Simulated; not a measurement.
# As2Cd2Na2, RPBE: a self-consistent calculation at fixed positions

Program: an electronic-structure code (development build), plane waves with its own PAW datasets. The cell is a known structure type with other elements put in, at an estimated volume. It was generated, and needn't be a real material.

## Input

Lengths are in Å, energies in eV and positions fractional. Keys for the starting density, mixing and convergence are left out.

```yaml
crystal:
  lattice:
    - [4.421389, 0.0, 0.0]
    - [0.0, 4.421389, 0.0]
    - [0.0, 0.0, 7.439413]
  atoms:
    - { symbol: As, position: [0.0, 0.5, 0.213] }
    - { symbol: As, position: [0.5, 0.0, 0.787] }
    - { symbol: Cd, position: [0.0, 0.0, 0.0] }
    - { symbol: Cd, position: [0.5, 0.5, 0.0] }
    - { symbol: Na, position: [0.0, 0.5, 0.64] }
    - { symbol: Na, position: [0.5, 0.0, 0.36] }
kpoints:
  mp_grid: { grid: [4, 4, 3], shift: [0.0, 0.0, 0.0] }
magnetization:
  spin_polarized: false
scf:
  occupations: { method: fermi_dirac, width: 0.016 }
  lower_state_search: "off"
hamiltonian:
  pseudopotentials: { kind: paw }
  xc: rpbe
basis:
  ecutwfc: 420
```

## Result

- Free energy: -29229.4034 eV per cell, -4871.5672 eV per atom (its zero depends on the PAW datasets)
- Energy extrapolated to zero smearing: -29229.4029 eV per cell
- Valence electrons: 88
- k-points at the start of the run: 12
- Spin: not polarised

Electrons near each atom are the smooth valence density's integral over a sphere (radii in Å: As 1.40, Cd 1.40, Na 1.40). The spheres may overlap, only waves up to 11 Å⁻¹ are summed, and the values aren't ionic charges.

| Atom | Electrons |
|---|---|
| As 1 | 14.10 |
| As 2 | 14.10 |
| Cd 3 | 18.80 |
| Cd 4 | 18.80 |
| Na 5 | 8.19 |
| Na 6 | 8.19 |

Long-wave Fourier components of the smooth valence density, as the integral over the cell of the density times exp(-iG·r), in electrons:

| h k l | d, Å | Re | Im |
|---|---|---|---|
| 0 0 1 | 7.439 | 32.9 | 0.00 |
| 0 1 1 | 3.801 | 0.00 | 11.5 |
| 0 1 -1 | 3.801 | 0.00 | -11.5 |
| 1 0 1 | 3.801 | 0.00 | -11.5 |
| 1 0 -1 | 3.801 | 0.00 | 11.5 |
| 0 0 2 | 3.720 | 7.15 | 0.00 |
| 1 1 0 | 3.126 | -6.58 | 0.00 |
| 1 -1 0 | 3.126 | -6.58 | 0.00 |
| 1 1 1 | 2.882 | 30.0 | 0.00 |
| 1 1 -1 | 2.882 | 30.0 | 0.00 |
| 1 -1 1 | 2.882 | 30.0 | 0.00 |
| 1 -1 -1 | 2.882 | 30.0 | 0.00 |
| 0 1 2 | 2.846 | 0.00 | 21.4 |
| 0 1 -2 | 2.846 | 0.00 | -21.4 |

This state isn't known to be the ground state.
